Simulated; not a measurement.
# CdSi2Sb4, r2SCAN: a self-consistent calculation at fixed positions

Program: an electronic-structure code (development build), plane waves with its own PAW datasets. The cell is a known structure type with other elements put in, at an estimated volume. It was generated, and needn't be a real material.

## Input

Lengths are in Å, energies in eV and positions fractional. Keys for the starting density, mixing and convergence are left out.

```yaml
crystal:
  lattice:
    - [0.0, 5.856841, 0.0]
    - [5.856841, 0.0, 0.0]
    - [2.928421, 2.928421, -5.676128]
  atoms:
    - { symbol: Cd, position: [0.0, 0.0, 0.0] }
    - { symbol: Si, position: [0.75, 0.25, 0.5] }
    - { symbol: Si, position: [0.5, 0.5, 0.0] }
    - { symbol: Sb, position: [0.395, 0.405, 0.73] }
    - { symbol: Sb, position: [0.595, 0.125, 0.27] }
    - { symbol: Sb, position: [0.875, 0.865, 0.73] }
    - { symbol: Sb, position: [0.135, 0.605, 0.27] }
kpoints:
  mp_grid: { grid: [4, 4, 3], shift: [0.0, 0.0, 0.5] }
magnetization:
  spin_polarized: false
scf:
  occupations: { method: cold, width: 0.0512 }
  lower_state_search: "off"
hamiltonian:
  pseudopotentials: { kind: paw }
  xc: r2scan
basis:
  ecutwfc: 500
```

## Result

- Free energy: -35540.5687 eV per cell, -5077.2241 eV per atom (its zero depends on the PAW datasets)
- Energy extrapolated to zero smearing: -35540.5681 eV per cell
- Valence electrons: 88
- k-points at the start of the run: 26
- Spin: not polarised

Electrons near each atom are the smooth valence density's integral over a sphere (radii in Å: Cd 1.40, Si 1.40, Sb 1.40). The spheres may overlap, only waves up to 11 Å⁻¹ are summed, and the values aren't ionic charges.

| Atom | Electrons |
|---|---|
| Cd 1 | 18.97 |
| Si 2 | 3.56 |
| Si 3 | 3.58 |
| Sb 4 | 13.25 |
| Sb 5 | 13.25 |
| Sb 6 | 13.25 |
| Sb 7 | 13.25 |

Long-wave Fourier components of the smooth valence density, as its integral over the cell times exp(-iG·r), in electrons:

| h k l | d, Å | Re | Im |
|---|---|---|---|
| 0 0 1 | 5.676 | 11.3 | 0.00 |
| 0 1 0 | 5.205 | 11.6 | -1.37 |
| 0 1 1 | 5.205 | 11.6 | 1.38 |
| 1 0 0 | 5.205 | 11.6 | 1.38 |
| 1 0 1 | 5.205 | 11.6 | -1.39 |
| 1 1 1 | 4.141 | 16.2 | 0.00 |
| 1 -1 0 | 4.141 | 16.3 | 0.00 |
| 1 1 0 | 3.346 | 17.2 | 38.0 |
| 1 1 2 | 3.346 | 17.2 | -38.0 |
| 1 -1 1 | 3.346 | 17.2 | 38.0 |
| 1 -1 -1 | 3.346 | 17.2 | -38.0 |
| 0 1 2 | 3.178 | 15.6 | -1.81 |
| 1 0 2 | 3.178 | 15.6 | 1.81 |
| 0 1 -1 | 3.178 | 15.6 | 1.81 |

This state isn't known to be the ground state.
